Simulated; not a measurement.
# Hg2Cl7RhRb2, r2SCAN: a self-consistent calculation at fixed positions

Program: an electronic-structure code (development build), plane waves with its own PAW datasets. The cell is a crystal's, with a point defect. It was generated, and needn't be a real material.

## Input

Lengths are in Å, energies in eV and positions fractional. Keys for the starting density, mixing and convergence are left out.

```yaml
crystal:
  lattice:
    - [5.771661, 3.510629, 0.020583]
    - [5.803757, -3.564517, -0.013393]
    - [3.388523, -0.061859, -9.452122]
  atoms:
    - { symbol: Hg, position: [0.132845, 0.134387, 0.600681] }
    - { symbol: Hg, position: [0.884613, 0.867926, 0.380903] }
    - { symbol: Cl, position: [0.080525, 0.094623, 0.304228] }
    - { symbol: Cl, position: [0.891002, 0.350154, 0.880523] }
    - { symbol: Cl, position: [0.599372, 0.123009, 0.129446] }
    - { symbol: Cl, position: [0.06849, 0.630208, 0.143391] }
    - { symbol: Cl, position: [0.368219, 0.918384, 0.878353] }
    - { symbol: Rh, position: [0.985958, 0.998269, 0.003778] }
    - { symbol: Rb, position: [0.346054, 0.394726, 0.829122] }
    - { symbol: Rb, position: [0.636573, 0.636386, 0.167801] }
    - { symbol: Cl, position: [0.353611, 0.315271, 0.513403] }
    - { symbol: Cl, position: [0.645396, 0.645363, 0.498468] }
kpoints:
  mp_grid: { grid: [3, 3, 2], shift: [0.0, 0.5, 0.5] }
magnetization:
  spin_polarized: false
scf:
  occupations: { method: fermi_dirac }
  lower_state_search: "off"
hamiltonian:
  pseudopotentials: { kind: paw }
  xc: r2scan
basis:
  ecutwfc: 500
```

## Result

- Free energy: -48223.3513 eV per cell, -4018.6126 eV per atom (its zero depends on the PAW datasets)
- Energy extrapolated to zero smearing: -48223.2488 eV per cell
- Valence electrons: 124
- k-points at the start of the run: 9
- Spin: not polarised

Electrons near each atom are the smooth valence density's integral over a sphere (radii in Å: Hg 1.40, Cl 1.28, Rh 1.40, Rb 1.40). The spheres may overlap, only waves up to 11 Å⁻¹ are summed, and the values aren't ionic charges.

| Atom | Electrons |
|---|---|
| Hg 1 | 18.55 |
| Hg 2 | 18.45 |
| Cl 3 | 6.19 |
| Cl 4 | 6.30 |
| Cl 5 | 6.22 |
| Cl 6 | 6.26 |
| Cl 7 | 6.22 |
| Rh 8 | 16.15 |
| Rb 9 | 7.46 |
| Rb 10 | 7.48 |
| Cl 11 | 6.32 |
| Cl 12 | 6.14 |

Long-wave Fourier components of the smooth valence density, as its integral over the cell times exp(-iG·r), in electrons:

| h k l | d, Å | Re | Im |
|---|---|---|---|
| 0 0 1 | 9.454 | -2.14 | -8.57 |
| 0 1 0 | 5.949 | 28.8 | -4.80 |
| 1 0 0 | 5.920 | 29.8 | -3.02 |
| 1 1 1 | 5.609 | 37.0 | 1.59 |
| 0 1 1 | 5.537 | 21.4 | -3.60 |
| 1 0 1 | 5.465 | 21.0 | -2.65 |
| 1 1 0 | 5.449 | 5.97 | -4.43 |
| 0 0 2 | 4.727 | 18.8 | 2.56 |
| 1 0 -1 | 4.664 | -24.1 | 10.7 |
| 0 1 -1 | 4.649 | -23.6 | 7.14 |
| 1 1 2 | 4.374 | -8.56 | 3.72 |
| 1 1 -1 | 4.154 | -4.52 | 5.56 |
| 0 1 2 | 4.104 | 0.81 | 1.34 |
| 1 0 2 | 4.056 | -0.28 | 5.68 |

This state isn't known to be the ground state.
